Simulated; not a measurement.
# As6Al4Zr3, a composed functional: a self-consistent calculation at fixed positions

Program: an electronic-structure code (development build), plane waves with its own PAW datasets. The cell is a known structure type with other elements put in, then strained and with its atoms displaced. It was generated, and needn't be a real material.

## Input

Lengths are in Å, energies in eV and positions fractional. Keys for the starting density, mixing and convergence are left out.

```yaml
crystal:
  lattice:
    - [1.955198, 3.409821, 0.000258]
    - [-1.947795, 3.405547, -0.022672]
    - [0.110353, -2.335464, 19.290981]
  atoms:
    - { symbol: As, position: [0.034996, 0.957757, 0.994869] }
    - { symbol: Al, position: [0.553066, 0.555829, 0.609575] }
    - { symbol: As, position: [0.36417, 0.411288, 0.161868] }
    - { symbol: Zr, position: [0.918471, 0.956679, 0.766975] }
    - { symbol: As, position: [0.22326, 0.206885, 0.655874] }
    - { symbol: Al, position: [0.421564, 0.463938, 0.341303] }
    - { symbol: As, position: [0.594591, 0.566345, 0.832223] }
    - { symbol: As, position: [0.527729, 0.487962, 0.494774] }
    - { symbol: Al, position: [0.080563, 0.065158, 0.220774] }
    - { symbol: As, position: [0.102445, 0.07993, 0.332556] }
    - { symbol: Al, position: [0.150513, 0.164614, 0.465291] }
    - { symbol: Zr, position: [0.299837, 0.322109, 0.915858] }
    - { symbol: Zr, position: [0.685838, 0.72192, 0.077864] }
kpoints:
  mp_grid: { grid: [5, 5, 1], shift: [0.5, 0.0, 0.5] }
magnetization:
  spin_polarized: false
scf:
  occupations: { method: fermi_dirac }
  lower_state_search: "off"
hamiltonian:
  pseudopotentials: { kind: paw }
  xc:
    exchange: { pbe: { weight: 1.0, kappa: 0.926, mu: 0.1575 } }
    correlation: pbesol
basis:
  ecutwfc: 420
```

## Result

- Free energy: -43572.5240 eV per cell, -3351.7326 eV per atom (its zero depends on the PAW datasets)
- Energy extrapolated to zero smearing: -43572.3835 eV per cell
- Valence electrons: 138
- k-points at the start of the run: 13
- Spin: not polarised

Electrons near each atom are the smooth valence density's integral over a sphere (radii in Å: As 1.40, Al 1.40, Zr 1.40). The spheres may overlap, only waves up to 11 Å⁻¹ are summed, and the values aren't ionic charges.

| Atom | Electrons |
|---|---|
| As 1 | 14.39 |
| Al 2 | 2.48 |
| As 3 | 14.36 |
| Zr 4 | 10.14 |
| As 5 | 14.33 |
| Al 6 | 2.60 |
| As 7 | 14.59 |
| As 8 | 14.64 |
| Al 9 | 2.39 |
| As 10 | 14.82 |
| Al 11 | 2.46 |
| Zr 12 | 10.06 |
| Zr 13 | 10.03 |

Long-wave Fourier components of the smooth valence density, as its integral over the cell times exp(-iG·r), in electrons:

| h k l | d, Å | Re | Im |
|---|---|---|---|
| 0 0 1 | 19.282 | 15.2 | 7.76 |
| 0 0 2 | 9.641 | 2.33 | 3.23 |
| 0 0 3 | 6.427 | -2.20 | -6.00 |
| 0 0 4 | 4.821 | -3.82 | -3.83 |
| 0 0 5 | 3.856 | -5.15 | 3.75 |
| 1 1 -1 | 3.403 | -5.53 | 16.3 |
| 1 0 0 | 3.386 | -4.89 | -17.9 |
| 1 1 0 | 3.382 | 19.6 | -9.16 |
| 0 1 0 | 3.375 | -5.11 | -13.5 |
| 0 1 -1 | 3.366 | 4.04 | 13.6 |
| 1 0 -1 | 3.364 | 11.9 | 6.24 |
| 1 1 -2 | 3.322 | -4.37 | -17.4 |
| 1 0 1 | 3.306 | -2.01 | 2.62 |
| 0 1 1 | 3.285 | 2.00 | 11.2 |

This state isn't known to be the ground state.
